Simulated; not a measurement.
# Au2Rb2Se2, r2SCAN: a self-consistent calculation at fixed positions

Program: an electronic-structure code (development build), plane waves with its own PAW datasets. The cell matches entry 8103428 of the Crystallography Open Database, at 1.030 times its volume per atom.

## Input

Lengths are in Å, energies in eV and positions fractional. Keys for the starting density, mixing and convergence are left out.

```yaml
crystal:
  lattice:
    - [3.424344, 4.206965, 0.0]
    - [3.424344, -4.206965, 0.0]
    - [0.0, 0.0, -6.810314]
  atoms:
    - { symbol: Au, position: [0.0, 0.0, 0.0] }
    - { symbol: Au, position: [0.0, 0.0, 0.5] }
    - { symbol: Rb, position: [0.369, 0.631, 0.75] }
    - { symbol: Rb, position: [0.631, 0.369, 0.25] }
    - { symbol: Se, position: [0.7933, 0.2067, 0.75] }
    - { symbol: Se, position: [0.2067, 0.7933, 0.25] }
kpoints:
  mp_grid: { grid: [4, 4, 3], shift: [0.0, 0.0, 0.5] }
magnetization:
  spin_polarized: false
scf:
  occupations: { method: fermi_dirac }
  lower_state_search: "off"
hamiltonian:
  pseudopotentials: { kind: paw }
  xc: r2scan
basis:
  ecutwfc: 500
```

## Result

- Free energy: -43844.4161 eV per cell, -7307.4027 eV per atom (its zero depends on the PAW datasets)
- Energy extrapolated to zero smearing: -43844.4161 eV per cell
- Valence electrons: 88
- k-points at the start of the run: 14
- Spin: not polarised

Electrons near each atom are the smooth valence density's integral over a sphere (radii in Å: Au 1.40, Rb 1.40, Se 1.40). The spheres may overlap, only waves up to 11 Å⁻¹ are summed, and the values aren't ionic charges.

| Atom | Electrons |
|---|---|
| Au 1 | 17.90 |
| Au 2 | 17.90 |
| Rb 3 | 7.45 |
| Rb 4 | 7.45 |
| Se 5 | 15.18 |
| Se 6 | 15.18 |

Long-wave Fourier components of the smooth valence density, as its integral over the cell times exp(-iG·r), in electrons:

| h k l | d, Å | Re | Im |
|---|---|---|---|
| 0 1 0 | 5.311 | 30.8 | 0.00 |
| 1 0 0 | 5.311 | 30.8 | 0.00 |
| 1 -1 0 | 4.207 | 6.12 | 0.00 |
| 0 1 1 | 4.188 | 16.5 | 0.00 |
| 0 1 -1 | 4.188 | -16.5 | 0.00 |
| 1 0 1 | 4.188 | -16.5 | 0.00 |
| 1 0 -1 | 4.188 | 16.5 | 0.00 |
| 1 -1 1 | 3.579 | -22.5 | 0.00 |
| 1 -1 -1 | 3.579 | 22.5 | 0.00 |
| 1 1 0 | 3.424 | 58.9 | 0.00 |
| 0 0 2 | 3.405 | -7.39 | 0.00 |
| 0 1 2 | 2.867 | 22.3 | 0.00 |
| 0 1 -2 | 2.867 | 22.3 | 0.00 |
| 1 0 2 | 2.867 | 22.3 | 0.00 |

This state isn't known to be the ground state.
